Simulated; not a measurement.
# Fe3NbS4, r2SCAN: a self-consistent calculation at fixed positions

Program: an electronic-structure code (development build), plane waves with its own PAW datasets. The cell is a known structure type with other elements put in, at an estimated volume. It was generated, and needn't be a real material.

## Input

Lengths are in Å, energies in eV and positions fractional. Keys for the starting density, mixing and convergence are left out.

```yaml
crystal:
  lattice:
    - [5.38487714, 0.0, 0.0]
    - [0.0, 5.38487714, 0.0]
    - [0.0, 0.0, 5.38487714]
  atoms:
    - { symbol: Fe, position: [0.5, 0.0, 0.0] }
    - { symbol: Fe, position: [0.0, 0.5, 0.0] }
    - { symbol: Fe, position: [0.0, 0.0, 0.5] }
    - { symbol: Nb, position: [0.0, 0.0, 0.0] }
    - { symbol: S, position: [0.2426, 0.2426, 0.2426] }
    - { symbol: S, position: [0.2426, 0.7574, 0.7574] }
    - { symbol: S, position: [0.7574, 0.7574, 0.2426] }
    - { symbol: S, position: [0.7574, 0.2426, 0.7574] }
kpoints:
  mp_grid: { grid: [4, 4, 4], shift: [0.0, 0.0, 0.0] }
magnetization:
  spin_polarized: false
scf:
  occupations: { method: gaussian, width: 0.1636 }
  lower_state_search: "off"
hamiltonian:
  pseudopotentials: { kind: paw }
  xc: r2scan
basis:
  ecutwfc: 500
```

## Result

- Free energy: -21645.4657 eV per cell, -2705.6832 eV per atom (its zero depends on the PAW datasets)
- Energy extrapolated to zero smearing: -21645.3871 eV per cell
- Valence electrons: 85
- k-points at the start of the run: 10
- Spin: not polarised

Electrons near each atom are the smooth valence density's integral over a sphere (radii in Å: Fe 1.40, Nb 1.40, S 1.32). The spheres may overlap, only waves up to 11 Å⁻¹ are summed, and the values aren't ionic charges.

| Atom | Electrons |
|---|---|
| Fe 1 | 15.88 |
| Fe 2 | 15.88 |
| Fe 3 | 15.88 |
| Nb 4 | 12.17 |
| S 5 | 5.60 |
| S 6 | 5.60 |
| S 7 | 5.60 |
| S 8 | 5.60 |

Long-wave Fourier components of the smooth valence density, as its integral over the cell times exp(-iG·r), in electrons:

| h k l | d, Å | Re | Im |
|---|---|---|---|
| 0 0 1 | 5.385 | 25.4 | 0.00 |
| 0 1 0 | 5.385 | 25.4 | 0.00 |
| 1 0 0 | 5.385 | 25.4 | 0.00 |
| 0 1 1 | 3.808 | -4.25 | 0.00 |
| 0 1 -1 | 3.808 | -4.25 | 0.00 |
| 1 0 1 | 3.808 | -4.25 | 0.00 |
| 1 0 -1 | 3.808 | -4.25 | 0.00 |
| 1 1 0 | 3.808 | -4.25 | 0.00 |
| 1 -1 0 | 3.808 | -4.25 | 0.00 |
| 1 1 1 | 3.109 | -27.9 | 11.0 |
| 1 1 -1 | 3.109 | -27.9 | -11.0 |
| 1 -1 1 | 3.109 | -27.9 | -11.0 |
| 1 -1 -1 | 3.109 | -27.9 | 11.0 |
| 0 0 2 | 2.692 | 29.8 | 0.00 |

This state isn't known to be the ground state.
